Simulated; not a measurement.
# F5IOsMn, PBE: a self-consistent calculation at fixed positions

Program: an electronic-structure code (development build), plane waves with its own PAW datasets. The cell is a crystal's, with a point defect. It was generated, and needn't be a real material.

## Input

Lengths are in Å, energies in eV and positions fractional. Keys for the starting density, mixing and convergence are left out.

```yaml
crystal:
  lattice:
    - [5.857624, 0.016295, -0.068161]
    - [-2.914701, 4.731088, 0.041979]
    - [-0.072926, -3.150987, 5.423447]
  atoms:
    - { symbol: F, position: [0.241965, 0.896364, 0.760328] }
    - { symbol: F, position: [0.894868, 0.128851, 0.76567] }
    - { symbol: F, position: [0.638191, 0.503828, 0.75741] }
    - { symbol: I, position: [0.755955, 0.104335, 0.255088] }
    - { symbol: F, position: [0.130976, 0.885579, 0.231002] }
    - { symbol: F, position: [0.361603, 0.488788, 0.243643] }
    - { symbol: Os, position: [0.027216, 0.016693, 0.010316] }
    - { symbol: Mn, position: [0.508484, 0.013495, 0.499876] }
kpoints:
  mp_grid: { grid: [4, 5, 4], shift: [0.0, 0.0, 0.0] }
magnetization:
  spin_polarized: false
scf:
  occupations: { method: methfessel_paxton, width: 0.0552 }
  lower_state_search: "off"
hamiltonian:
  pseudopotentials: { kind: paw }
  xc: pbe
basis:
  ecutwfc: 420
```

## Result

- Free energy: -26830.8439 eV per cell, -3353.8555 eV per atom (its zero depends on the PAW datasets)
- Energy extrapolated to zero smearing: -26830.8429 eV per cell
- Valence electrons: 83
- k-points at the start of the run: 42
- Spin: not polarised

Electrons near each atom are the smooth valence density's integral over a sphere (radii in Å: F 0.96, I 1.40, Os 1.40, Mn 1.40). The spheres may overlap, only waves up to 11 Å⁻¹ are summed, and the values aren't ionic charges.

| Atom | Electrons |
|---|---|
| F 1 | 6.63 |
| F 2 | 6.62 |
| F 3 | 6.61 |
| I 4 | 15.45 |
| F 5 | 6.67 |
| F 6 | 6.66 |
| Os 7 | 14.76 |
| Mn 8 | 14.28 |

Long-wave Fourier components of the smooth valence density, as its integral over the cell times exp(-iG·r), in electrons:

| h k l | d, Å | Re | Im |
|---|---|---|---|
| 0 0 1 | 5.428 | 1.94 | -8.32 |
| 1 -1 0 | 4.782 | -2.07 | 4.30 |
| 1 0 0 | 4.751 | 1.57 | 4.91 |
| 0 1 -1 | 4.546 | 3.81 | 6.99 |
| 1 0 -1 | 4.293 | 23.2 | -3.39 |
| 1 -1 1 | 4.201 | 35.9 | 2.15 |
| 0 1 0 | 4.102 | 34.4 | -6.82 |
| 1 -1 -1 | 3.183 | 10.1 | -3.50 |
| 1 0 1 | 3.128 | 20.4 | -3.08 |
| 0 1 -2 | 3.083 | 8.64 | 2.06 |
| 2 -1 0 | 2.928 | 0.41 | -4.02 |
| 1 1 -1 | 2.787 | -0.46 | -1.34 |
| 1 -2 1 | 2.774 | 6.23 | 5.15 |
| 1 0 -2 | 2.751 | -0.81 | -2.81 |

This state isn't known to be the ground state.
